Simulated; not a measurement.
# N4Au2Co2, PBEsol with spin-orbit coupling: a self-consistent calculation at fixed positions

Program: an electronic-structure code (development build), plane waves with its own PAW datasets. The cell is a known structure type with other elements put in, at an estimated volume. It was generated, and needn't be a real material.

## Input

Lengths are in Å, energies in eV and positions fractional. Keys for the starting density, mixing and convergence are left out.

```yaml
crystal:
  lattice:
    - [2.818588, 0.0, 0.0]
    - [-1.409294, 2.44097, 0.0]
    - [0.0, 0.0, 12.070065]
  atoms:
    - { symbol: "N", position: [0.3333, 0.6667, 0.075] }
    - { symbol: "N", position: [0.6666, 0.3333, 0.575] }
    - { symbol: "N", position: [0.3333, 0.6667, 0.425] }
    - { symbol: "N", position: [0.6667, 0.3334, 0.925] }
    - { symbol: Au, position: [0.3333, 0.6667, 0.25] }
    - { symbol: Au, position: [0.6666, 0.3333, 0.75] }
    - { symbol: Co, position: [0.0, 0.0, 0.0], spin: 3, spin_axis: [0.0, 0.0, 1.0] }
    - { symbol: Co, position: [0.0, 0.0, 0.5], spin: 3, spin_axis: [0.0, 0.0, 1.0] }
kpoints:
  mp_grid: { grid: [7, 7, 2], shift: [0.0, 0.0, 0.5] }
magnetization:
  noncollinear: true
  spin_orbit: true
scf:
  occupations: { method: fermi_dirac }
hamiltonian:
  pseudopotentials: { kind: paw_fr }
  xc: pbesol
basis:
  ecutwfc: 420
```

## Result

- Free energy: -37784.1742 eV per cell, -4723.0218 eV per atom (its zero depends on the PAW datasets)
- Energy extrapolated to zero smearing: -37784.0753 eV per cell
- Valence electrons: 92
- k-points at the start of the run: 98
- Spin: spinor wavefunctions, with every site's spin moment under 0.01 μB

Electrons near each atom are the smooth valence density's integral over a sphere (radii in Å: N 1.02, Au 1.40, Co 1.39). The spheres may overlap, only waves up to 11 Å⁻¹ are summed, and the values aren't ionic charges.

| Atom | Electrons |
|---|---|
| N 1 | 4.93 |
| N 2 | 4.93 |
| N 3 | 4.93 |
| N 4 | 4.93 |
| Au 5 | 17.99 |
| Au 6 | 17.99 |
| Co 7 | 18.64 |
| Co 8 | 18.64 |

Long-wave Fourier components of the smooth valence density, as its integral over the cell times exp(-iG·r), in electrons:

| h k l | d, Å | Re | Im |
|---|---|---|---|
| 0 0 2 | 6.035 | 8.45 | 0.00 |
| 0 0 4 | 3.018 | 44.3 | 0.00 |
| 0 1 0 | 2.441 | 7.48 | 0.00 |
| 1 0 0 | 2.441 | 7.47 | 0.00 |
| 1 -1 0 | 2.441 | 7.47 | 0.00 |
| 0 1 1 | 2.393 | 19.9 | 0.00 |
| 0 1 -1 | 2.393 | -19.9 | 0.00 |
| 1 0 1 | 2.393 | -19.9 | 0.00 |
| 1 0 -1 | 2.393 | 19.9 | 0.01 |
| 1 -1 1 | 2.393 | 19.9 | 0.01 |
| 1 -1 -1 | 2.393 | -19.9 | -0.01 |
| 0 1 2 | 2.263 | 26.6 | 0.00 |
| 0 1 -2 | 2.263 | 26.6 | 0.00 |
| 1 0 2 | 2.263 | 26.6 | 0.00 |

This state isn't known to be the ground state.
